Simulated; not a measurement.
# SrFe2Pt2, PBE: a self-consistent calculation at fixed positions

Program: an electronic-structure code (development build), plane waves with its own PAW datasets. The cell is a known structure type with other elements put in, at an estimated volume. It was generated, and needn't be a real material.

## Input

Lengths are in Å, energies in eV and positions fractional. Keys for the starting density, mixing and convergence are left out.

```yaml
crystal:
  lattice:
    - [2.041542, 3.536051, 0.0]
    - [-2.041542, 3.536051, 0.0]
    - [0.0, 0.0, 6.782305]
  atoms:
    - { symbol: Sr, position: [0.0, 0.0, 0.0] }
    - { symbol: Fe, position: [0.3333, 0.3334, 0.6308] }
    - { symbol: Fe, position: [0.6667, 0.6666, 0.3692] }
    - { symbol: Pt, position: [0.3333, 0.3334, 0.2508] }
    - { symbol: Pt, position: [0.6667, 0.6666, 0.7492] }
kpoints:
  mp_grid: { grid: [5, 5, 3], shift: [0.0, 0.0, 0.0] }
magnetization:
  spin_polarized: false
scf:
  occupations: { method: cold, width: 0.077 }
  lower_state_search: "off"
hamiltonian:
  pseudopotentials: { kind: paw }
  xc: pbe
basis:
  ecutwfc: 420
```

## Result

- Free energy: -37548.2478 eV per cell, -7509.6496 eV per atom (its zero depends on the PAW datasets)
- Energy extrapolated to zero smearing: -37548.2442 eV per cell
- Valence electrons: 78
- k-points at the start of the run: 24
- Spin: not polarised

Electrons near each atom are the smooth valence density's integral over a sphere (radii in Å: Sr 1.40, Fe 1.40, Pt 1.40). The spheres may overlap, only waves up to 11 Å⁻¹ are summed, and the values aren't ionic charges.

| Atom | Electrons |
|---|---|
| Sr 1 | 8.26 |
| Fe 2 | 15.57 |
| Fe 3 | 15.57 |
| Pt 4 | 17.07 |
| Pt 5 | 17.07 |

Long-wave Fourier components of the smooth valence density, as its integral over the cell times exp(-iG·r), in electrons:

| h k l | d, Å | Re | Im |
|---|---|---|---|
| 0 0 1 | 6.782 | -12.0 | 0.00 |
| 0 1 0 | 3.536 | -19.2 | 0.00 |
| 1 0 0 | 3.536 | -19.2 | 0.00 |
| 1 1 0 | 3.536 | -19.2 | 0.00 |
| 0 0 2 | 3.391 | -20.5 | 0.00 |
| 0 1 1 | 3.135 | 8.15 | 0.00 |
| 0 1 -1 | 3.135 | 17.5 | 0.00 |
| 1 0 1 | 3.135 | 8.14 | 0.00 |
| 1 0 -1 | 3.135 | 17.5 | 0.00 |
| 1 1 1 | 3.135 | 17.5 | 0.00 |
| 1 1 -1 | 3.135 | 8.14 | 0.00 |
| 0 1 2 | 2.447 | -4.11 | 0.00 |
| 0 1 -2 | 2.447 | 29.9 | 0.00 |
| 1 0 2 | 2.447 | -4.13 | 0.00 |

This state isn't known to be the ground state.
